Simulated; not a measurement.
# Ni8Tm2B2, PBE: a self-consistent calculation at fixed positions

Program: an electronic-structure code (development build), plane waves with its own PAW datasets. The cell is a slab in vacuum. It was generated, and needn't be a real material.

## Input

Lengths are in Å, energies in eV and positions fractional. Keys for the starting density, mixing and convergence are left out.

```yaml
crystal:
  lattice:
    - [4.986409, 0.0, 0.0]
    - [0.011693, -6.93608, 0.0]
    - [0.0, 0.0, 15.842067]
  atoms:
    - { symbol: Ni, position: [0.042658, 0.986782, 0.236226] }
    - { symbol: Ni, position: [0.602695, 0.984824, 0.142346] }
    - { symbol: Tm, position: [0.093107, 0.040113, 0.052476] }
    - { symbol: Ni, position: [0.570007, 0.26111, 0.021696] }
    - { symbol: Ni, position: [0.393647, 0.276358, 0.18019] }
    - { symbol: Ni, position: [0.855818, 0.306927, 0.185548] }
    - { symbol: Ni, position: [0.854748, 0.658038, 0.182792] }
    - { symbol: Ni, position: [0.369988, 0.706819, 0.180626] }
    - { symbol: Ni, position: [0.570727, 0.734914, 0.038292] }
    - { symbol: B, position: [0.099528, 0.507674, 0.238981] }
    - { symbol: B, position: [0.589354, 0.486112, 0.146953] }
    - { symbol: Tm, position: [0.042429, 0.469536, 0.0301] }
kpoints:
  mp_grid: { grid: [4, 3, 1], shift: [0.0, 0.0, 0.0] }
magnetization:
  spin_polarized: false
scf:
  occupations: { method: fermi_dirac }
  lower_state_search: "off"
hamiltonian:
  pseudopotentials: { kind: paw }
  xc: pbe
basis:
  ecutwfc: 420
```

## Result

- Free energy: -72846.2542 eV per cell, -6070.5212 eV per atom (its zero depends on the PAW datasets)
- Energy extrapolated to zero smearing: -72845.6672 eV per cell
- Valence electrons: 196
- k-points at the start of the run: 7
- Spin: not polarised

Electrons near each atom are the smooth valence density's integral over a sphere (radii in Å: Ni 1.38, Tm 1.40, B 1.15). The spheres may overlap, only waves up to 11 Å⁻¹ are summed, and the values aren't ionic charges.

| Atom | Electrons |
|---|---|
| Ni 1 | 17.19 |
| Ni 2 | 17.61 |
| Tm 3 | 20.86 |
| Ni 4 | 17.33 |
| Ni 5 | 17.85 |
| Ni 6 | 18.02 |
| Ni 7 | 18.17 |
| Ni 8 | 17.83 |
| Ni 9 | 17.35 |
| B 10 | 2.73 |
| B 11 | 3.31 |
| Tm 12 | 20.87 |

Long-wave Fourier components of the smooth valence density, as its integral over the cell times exp(-iG·r), in electrons:

| h k l | d, Å | Re | Im |
|---|---|---|---|
| 0 0 1 | 15.842 | 122 | -120 |
| 0 0 2 | 7.921 | -0.75 | -108 |
| 0 1 0 | 6.936 | 2.99 | -8.45 |
| 0 1 1 | 6.354 | -2.65 | -15.7 |
| 0 1 -1 | 6.354 | -2.50 | -1.87 |
| 0 0 3 | 5.281 | -29.1 | -16.0 |
| 0 1 2 | 5.218 | -8.48 | -12.3 |
| 0 1 -2 | 5.218 | -6.63 | -5.31 |
| 1 0 0 | 4.986 | 4.30 | 7.06 |
| 1 0 1 | 4.756 | -0.06 | 0.04 |
| 1 0 -1 | 4.756 | -9.42 | 11.4 |
| 1 0 2 | 4.220 | -0.75 | 7.75 |
| 1 0 -2 | 4.220 | -16.6 | -8.90 |
| 0 1 3 | 4.202 | -4.88 | -11.1 |

This state isn't known to be the ground state.
